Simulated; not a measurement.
# CuO2H4, r2SCAN: a self-consistent calculation at fixed positions

Program: an electronic-structure code (development build), plane waves with its own PAW datasets. The system is an isolated atom, molecule or cluster in a periodic box.

## Input

Lengths are in Å, energies in eV and positions fractional. Keys for the starting density, mixing and convergence are left out.

```yaml
crystal:
  lattice:
    - [10.060595, 0.0, 0.0]
    - [0.0, 11.423051, 0.0]
    - [0.0, 0.0, 14.105342]
  atoms:
    - { symbol: Cu, position: [0.499419908, 0.498661201, 0.500060721], spin: 1 }
    - { symbol: O, position: [0.476992035, 0.456566147, 0.358646872] }
    - { symbol: H, position: [0.436400483, 0.505275089, 0.311261395] }
    - { symbol: H, position: [0.502053164, 0.384349879, 0.326022644] }
    - { symbol: O, position: [0.523225614, 0.543486688, 0.64009872] }
    - { symbol: H, position: [0.500094579, 0.615650121, 0.671491038] }
    - { symbol: H, position: [0.563599517, 0.491871118, 0.688738605] }
kpoints:
  mp_grid: { grid: [1, 1, 1], shift: [0.0, 0.0, 0.0] }
magnetization:
  spin_polarized: true
scf:
  occupations: { method: fermi_dirac, width: 0.0754 }
hamiltonian:
  pseudopotentials: { kind: paw }
  xc: r2scan
total_charge: -1
basis:
  ecutwfc: 500
```

## Result

- Free energy: -7830.2172 eV per cell, -1118.6025 eV per atom (its zero depends on the PAW datasets)
- Energy extrapolated to zero smearing: -7830.2155 eV per cell
- Valence electrons: 36
- k-points at the start of the run: 1
- Spin: collinear, with every site's spin moment under 0.01 μB

Electrons near each atom are the smooth valence density's integral over a sphere (radii in Å: Cu 1.40, O 0.95, H 0.66). The spheres may overlap, only waves up to 11 Å⁻¹ are summed, and the values aren't ionic charges.

| Atom | Electrons |
|---|---|
| Cu 1 | 18.25 |
| O 2 | 6.00 |
| H 3 | 1.06 |
| H 4 | 1.02 |
| O 5 | 5.99 |
| H 6 | 1.05 |
| H 7 | 0.98 |

Long-wave Fourier components of the smooth valence density, as its integral over the cell times exp(-iG·r), in electrons:

| h k l | d, Å | Re | Im |
|---|---|---|---|
| 0 0 1 | 14.105 | -28.1 | -0.03 |
| 0 1 0 | 11.423 | -33.6 | -0.18 |
| 1 0 0 | 10.061 | -33.9 | -0.04 |
| 0 1 1 | 8.877 | 23.5 | 0.16 |
| 0 1 -1 | 8.877 | 30.3 | 0.12 |
| 1 0 1 | 8.191 | 25.1 | 0.08 |
| 1 0 -1 | 8.191 | 28.9 | 0.03 |
| 1 1 0 | 7.550 | 31.6 | 0.22 |
| 1 -1 0 | 7.550 | 32.5 | -0.12 |
| 0 0 2 | 7.053 | 13.7 | -0.05 |
| 1 1 1 | 6.656 | -20.6 | -0.21 |
| 1 1 -1 | 6.656 | -30.7 | -0.17 |
| 1 -1 1 | 6.656 | -27.7 | 0.06 |
| 1 -1 -1 | 6.656 | -24.7 | 0.11 |

This state isn't known to be the ground state.
